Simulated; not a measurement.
# TbTe, a composed functional: a self-consistent calculation at fixed positions

Program: an electronic-structure code (development build), plane waves with its own PAW datasets. The cell matches entry 1539731 of the Crystallography Open Database, at 1.037 times its volume per atom.

## Input

Lengths are in Å, energies in eV and positions fractional. Keys for the starting density, mixing and convergence are left out.

```yaml
crystal:
  lattice:
    - [0.0, 3.09265647, 3.09265647]
    - [3.09265647, 0.0, 3.09265647]
    - [3.09265647, 3.09265647, 0.0]
  atoms:
    - { symbol: Tb, position: [0.0, 0.0, 0.0] }
    - { symbol: Te, position: [0.5, 0.5, 0.5] }
kpoints:
  mp_grid: { grid: [5, 5, 5], shift: [0.0, 0.0, 0.0] }
magnetization:
  spin_polarized: false
scf:
  occupations: { method: cold, width: 0.0142 }
hamiltonian:
  pseudopotentials: { kind: paw }
  xc: { exchange: r2scan, correlation: pbesol }
basis:
  ecutwfc: 500
```

## Result

- Free energy: -16970.7642 eV per cell, -8485.3821 eV per atom (its zero depends on the PAW datasets)
- Energy extrapolated to zero smearing: -16970.7640 eV per cell
- Valence electrons: 35
- k-points at the start of the run: 63 (the crystal's symmetry wasn't imposed)
- Spin: not polarised

Electrons near each atom are the smooth valence density's integral over a sphere (radii in Å: Tb 1.40, Te 1.40). The spheres may overlap, only waves up to 11 Å⁻¹ are summed, and the values aren't ionic charges.

| Atom | Electrons |
|---|---|
| Tb 1 | 16.81 |
| Te 2 | 14.34 |

Long-wave Fourier components of the smooth valence density, as its integral over the cell times exp(-iG·r), in electrons:

| h k l | d, Å | Re | Im |
|---|---|---|---|
| 1 1 1 | 3.571 | 2.21 | 0.00 |
| 0 0 1 | 3.571 | 2.21 | 0.00 |
| 0 1 0 | 3.571 | 2.21 | 0.00 |
| 1 0 0 | 3.571 | 2.21 | 0.00 |
| 0 1 1 | 3.093 | 21.5 | 0.00 |
| 1 0 1 | 3.093 | 21.5 | 0.00 |
| 1 1 0 | 3.093 | 21.5 | 0.00 |
| 1 1 2 | 2.187 | 15.3 | 0.00 |
| 1 2 1 | 2.187 | 15.3 | 0.00 |
| 1 -1 0 | 2.187 | 15.3 | 0.00 |
| 2 1 1 | 2.187 | 15.3 | 0.00 |
| 0 1 -1 | 2.187 | 15.3 | 0.00 |
| 1 0 -1 | 2.187 | 15.3 | 0.00 |
| 2 2 1 | 1.865 | 1.70 | 0.00 |

This state isn't known to be the ground state.
